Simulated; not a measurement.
# Ba2B2O6Mg, PBE: a self-consistent calculation at fixed positions

Program: an electronic-structure code (development build), plane waves with its own PAW datasets. The cell is a slab in vacuum. It was generated, and needn't be a real material.

## Input

Lengths are in Å, energies in eV and positions fractional. Keys for the starting density, mixing and convergence are left out.

```yaml
crystal:
  lattice:
    - [5.356711, 0.0, 0.0]
    - [2.579535, 4.73497, 0.0]
    - [0.0, 0.0, 14.88537]
  atoms:
    - { symbol: Ba, position: [0.005999, 0.071362, 0.209349] }
    - { symbol: Ba, position: [0.679892, 0.709712, 0.077341] }
    - { symbol: B, position: [0.367825, 0.380477, 0.044678] }
    - { symbol: B, position: [0.357975, 0.381347, 0.249221] }
    - { symbol: O, position: [0.217694, 0.678257, 0.036822] }
    - { symbol: O, position: [0.212503, 0.258951, 0.049714] }
    - { symbol: O, position: [0.665139, 0.213634, 0.034688] }
    - { symbol: O, position: [0.455109, 0.086292, 0.242194] }
    - { symbol: O, position: [0.045976, 0.512, 0.24383] }
    - { symbol: O, position: [0.483901, 0.538993, 0.246056] }
    - { symbol: Mg, position: [0.645845, 0.733978, 0.32842] }
kpoints:
  mp_grid: { grid: [4, 4, 1], shift: [0.0, 0.0, 0.0] }
magnetization:
  spin_polarized: false
scf:
  occupations: { method: fermi_dirac }
  lower_state_search: "off"
hamiltonian:
  pseudopotentials: { kind: paw }
  xc: pbe
basis:
  ecutwfc: 420
```

## Result

- Free energy: -17548.6159 eV per cell, -1595.3287 eV per atom (its zero depends on the PAW datasets)
- Energy extrapolated to zero smearing: -17548.5350 eV per cell
- Valence electrons: 72
- k-points at the start of the run: 10
- Spin: not polarised

Electrons near each atom are the smooth valence density's integral over a sphere (radii in Å: Ba 1.40, B 1.15, O 0.95, Mg 1.40). The spheres may overlap, only waves up to 11 Å⁻¹ are summed, and the values aren't ionic charges.

| Atom | Electrons |
|---|---|
| Ba 1 | 7.42 |
| Ba 2 | 7.38 |
| B 3 | 5.55 |
| B 4 | 5.08 |
| O 5 | 5.73 |
| O 6 | 5.86 |
| O 7 | 5.73 |
| O 8 | 5.83 |
| O 9 | 5.77 |
| O 10 | 5.92 |
| Mg 11 | 8.96 |

Long-wave Fourier components of the smooth valence density, as the integral over the cell of the density times exp(-iG·r), in electrons:

| h k l | d, Å | Re | Im |
|---|---|---|---|
| 0 0 1 | 14.885 | 27.1 | -48.0 |
| 0 0 2 | 7.443 | -10.0 | -14.3 |
| 0 0 3 | 4.962 | 16.0 | 4.77 |
| 0 1 0 | 4.735 | -7.16 | 1.76 |
| 1 0 0 | 4.704 | -9.70 | -0.81 |
| 1 1 0 | 4.621 | -7.39 | 0.30 |
| 0 1 1 | 4.512 | 0.68 | -1.92 |
| 0 1 -1 | 4.512 | -5.27 | -10.8 |
| 1 0 1 | 4.485 | 0.59 | 1.12 |
| 1 0 -1 | 4.485 | -0.85 | -12.2 |
| 1 1 1 | 4.413 | -0.19 | 13.7 |
| 1 1 -1 | 4.413 | 5.96 | -0.77 |
| 0 1 2 | 3.995 | -6.80 | -3.38 |
| 0 1 -2 | 3.995 | 7.69 | -2.74 |

This state isn't known to be the ground state.
